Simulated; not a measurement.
# Ba9In6O18, PBE: a self-consistent calculation at fixed positions

Program: an electronic-structure code (development build), plane waves with its own PAW datasets. The cell is a slab in vacuum. It was generated, and needn't be a real material.

## Input

Lengths are in Å, energies in eV and positions fractional. Keys for the starting density, mixing and convergence are left out.

```yaml
crystal:
  lattice:
    - [4.2327, 0.0, 0.0]
    - [2.247233, 11.297738, 0.0]
    - [0.0, 0.0, 29.14806308]
  atoms:
    - { symbol: Ba, position: [0.575584, 0.98982, 0.29161457] }
    - { symbol: Ba, position: [0.605013, 0.91238, 0.44022468] }
    - { symbol: Ba, position: [0.592817, 0.841865, 0.58218522] }
    - { symbol: Ba, position: [0.273165, 0.356802, 0.32981947] }
    - { symbol: Ba, position: [0.30301, 0.284108, 0.47028567] }
    - { symbol: Ba, position: [0.436666, 0.208888, 0.60583853] }
    - { symbol: Ba, position: [0.72463, 0.565936, 0.41565352] }
    - { symbol: Ba, position: [0.743121, 0.503538, 0.55368867] }
    - { symbol: Ba, position: [0.864283, 0.44164, 0.68388058] }
    - { symbol: In, position: [0.135116, 0.777273, 0.34679457] }
    - { symbol: In, position: [0.116163, 0.683807, 0.49710099] }
    - { symbol: In, position: [0.224992, 0.63407, 0.64075858] }
    - { symbol: In, position: [0.93527, 0.155692, 0.37925871] }
    - { symbol: In, position: [0.94338, 0.075842, 0.52490123] }
    - { symbol: In, position: [0.998294, 0.009286, 0.66360556] }
    - { symbol: O, position: [0.149337, 0.755653, 0.43044173] }
    - { symbol: O, position: [0.193935, 0.67202, 0.568712] }
    - { symbol: O, position: [0.293195, 0.631379, 0.70838543] }
    - { symbol: O, position: [0.639187, 0.802021, 0.35058884] }
    - { symbol: O, position: [0.701582, 0.743836, 0.49623814] }
    - { symbol: O, position: [0.696689, 0.636405, 0.63900199] }
    - { symbol: O, position: [0.877729, 0.150625, 0.30646082] }
    - { symbol: O, position: [0.942898, 0.090924, 0.45899631] }
    - { symbol: O, position: [0.018801, 0.999947, 0.59421082] }
    - { symbol: O, position: [0.440733, 0.132807, 0.37640265] }
    - { symbol: O, position: [0.501972, 0.0706, 0.51756967] }
    - { symbol: O, position: [0.518911, 0.969803, 0.65922275] }
    - { symbol: O, position: [0.187362, 0.582157, 0.33331306] }
    - { symbol: O, position: [0.212865, 0.505024, 0.47839115] }
    - { symbol: O, position: [0.369325, 0.447262, 0.6188905] }
    - { symbol: O, position: [0.866075, 0.353662, 0.38823609] }
    - { symbol: O, position: [0.870407, 0.28221, 0.53688991] }
    - { symbol: O, position: [0.911808, 0.214705, 0.67731691] }
kpoints:
  mp_grid: { grid: [4, 2, 1], shift: [0.0, 0.5, 0.0] }
magnetization:
  spin_polarized: false
scf:
  occupations: { method: fermi_dirac, width: 0.0913 }
  lower_state_search: "off"
hamiltonian:
  pseudopotentials: { kind: paw }
  xc: pbe
efield:
  axis: 3
  dipole_correction: true
  amplitude: -0.078
basis:
  ecutwfc: 420
```

## Result

- Free energy: -97360.3852 eV per cell, -2950.3147 eV per atom (its zero depends on the PAW datasets)
- Energy extrapolated to zero smearing: -97360.2660 eV per cell
- Valence electrons: 276
- k-points at the start of the run: 4
- Spin: not polarised

Electrons near each atom are the smooth valence density's integral over a sphere (radii in Å: Ba 1.40, In 1.40, O 0.95). The spheres may overlap, only waves up to 11 Å⁻¹ are summed, and the values aren't ionic charges.

| Atom | Electrons |
|---|---|
| Ba 1 | 7.38 |
| Ba 2 | 7.41 |
| Ba 3 | 7.40 |
| Ba 4 | 7.42 |
| Ba 5 | 7.39 |
| Ba 6 | 7.35 |
| Ba 7 | 7.37 |
| Ba 8 | 7.42 |
| Ba 9 | 7.39 |
| In 10 | 11.47 |
| In 11 | 12.29 |
| In 12 | 11.87 |
| In 13 | 11.54 |
| In 14 | 11.98 |
| In 15 | 11.47 |
| O 16 | 5.60 |
| O 17 | 5.65 |
| O 18 | 5.46 |
| O 19 | 5.58 |
| O 20 | 5.81 |
| O 21 | 5.65 |
| O 22 | 5.55 |
| O 23 | 5.65 |
| O 24 | 5.65 |
| O 25 | 5.61 |
| O 26 | 5.69 |
| O 27 | 5.56 |
| O 28 | 5.49 |
| O 29 | 5.62 |
| O 30 | 5.59 |
| O 31 | 5.60 |
| O 32 | 5.56 |
| O 33 | 5.47 |

Long-wave Fourier components of the smooth valence density, as its integral over the cell times exp(-iG·r), in electrons:

| h k l | d, Å | Re | Im |
|---|---|---|---|
| 0 0 1 | 29.148 | -200 | 2.10 |
| 0 0 2 | 14.574 | 45.6 | -4.63 |
| 0 1 0 | 11.298 | 10.1 | 7.47 |
| 0 1 1 | 10.534 | -12.5 | -19.3 |
| 0 1 -1 | 10.534 | -0.40 | 5.86 |
| 0 0 3 | 9.716 | 51.6 | 4.84 |
| 0 1 2 | 8.929 | 6.36 | 11.5 |
| 0 1 -2 | 8.929 | -5.64 | -2.44 |
| 0 1 3 | 7.367 | -0.66 | 5.34 |
| 0 1 -3 | 7.367 | 2.71 | -7.97 |
| 0 0 4 | 7.287 | -38.9 | -1.59 |
| 0 1 4 | 6.124 | -0.03 | -8.93 |
| 0 1 -4 | 6.124 | 3.92 | 6.73 |
| 0 0 5 | 5.830 | -22.3 | -0.89 |

This state isn't known to be the ground state.
